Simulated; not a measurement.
# Ni10Th2, PBE: a self-consistent calculation at fixed positions

Program: an electronic-structure code (development build), plane waves with its own PAW datasets. The cell is strained, with displaced atoms. It was generated, and needn't be a real material.

## Input

Lengths are in Å, energies in eV and positions fractional. Keys for the starting density, mixing and convergence are left out.

```yaml
crystal:
  lattice:
    - [4.851837, 0.073955, 0.032489]
    - [-2.335512, 4.221299, 4.183721]
    - [2.38823, -4.000634, 3.980665]
  atoms:
    - { symbol: Ni, position: [0.290434, 0.838871, 0.187661] }
    - { symbol: Ni, position: [0.366609, 0.370872, 0.661083] }
    - { symbol: Ni, position: [0.632453, 0.666922, 0.347114] }
    - { symbol: Ni, position: [0.633668, 0.159188, 0.819206] }
    - { symbol: Ni, position: [0.515742, 0.256013, 0.265334] }
    - { symbol: Ni, position: [0.489303, 0.748474, 0.779582] }
    - { symbol: Ni, position: [0.535281, 0.502031, 0.967204] }
    - { symbol: Ni, position: [0.524728, 0.03143, 0.482154] }
    - { symbol: Ni, position: [0.9973, 0.524299, 0.009296] }
    - { symbol: Ni, position: [0.97961, 0.960366, 0.500821] }
    - { symbol: Th, position: [0.984869, 0.024336, 0.007595] }
    - { symbol: Th, position: [0.967947, 0.486405, 0.505958] }
kpoints:
  mp_grid: { grid: [4, 3, 3], shift: [0.0, 0.0, 0.0] }
magnetization:
  spin_polarized: false
scf:
  occupations: { method: fermi_dirac }
  lower_state_search: "off"
hamiltonian:
  pseudopotentials: { kind: paw }
  xc: pbe
basis:
  ecutwfc: 420
```

## Result

- Free energy: -84867.5834 eV per cell, -7072.2986 eV per atom (its zero depends on the PAW datasets)
- Energy extrapolated to zero smearing: -84867.3685 eV per cell
- Valence electrons: 204
- k-points at the start of the run: 19
- Spin: not polarised

Electrons near each atom are the smooth valence density's integral over a sphere (radii in Å: Ni 1.38, Th 1.40). The spheres may overlap, only waves up to 11 Å⁻¹ are summed, and the values aren't ionic charges.

| Atom | Electrons |
|---|---|
| Ni 1 | 18.08 |
| Ni 2 | 18.23 |
| Ni 3 | 17.98 |
| Ni 4 | 18.07 |
| Ni 5 | 18.12 |
| Ni 6 | 18.08 |
| Ni 7 | 18.11 |
| Ni 8 | 18.17 |
| Ni 9 | 17.97 |
| Ni 10 | 17.99 |
| Th 11 | 8.66 |
| Th 12 | 8.80 |

Long-wave Fourier components of the smooth valence density, as the integral over the cell of the density times exp(-iG·r), in electrons:

| h k l | d, Å | Re | Im |
|---|---|---|---|
| 0 1 0 | 5.978 | -3.48 | 3.98 |
| 0 0 1 | 5.657 | -3.80 | 0.55 |
| 1 0 0 | 4.241 | -52.6 | 7.04 |
| 1 0 1 | 4.190 | 1.78 | -11.3 |
| 1 -1 0 | 4.147 | -1.69 | -10.9 |
| 0 1 -1 | 4.142 | -44.4 | 10.1 |
| 1 -1 1 | 4.131 | -46.3 | 4.35 |
| 0 1 1 | 4.077 | -17.3 | -3.25 |
| 1 1 0 | 3.029 | 10.5 | 10.9 |
| 1 1 1 | 2.998 | -0.06 | -10.9 |
| 0 2 0 | 2.989 | 12.2 | -1.21 |
| 1 -2 1 | 2.934 | 1.53 | 14.5 |
| 1 -2 0 | 2.928 | 3.77 | -6.23 |
| 1 0 -1 | 2.927 | 6.85 | 4.53 |

This state isn't known to be the ground state. Spin polarisation was switched off, and a magnetic state may lie much lower.
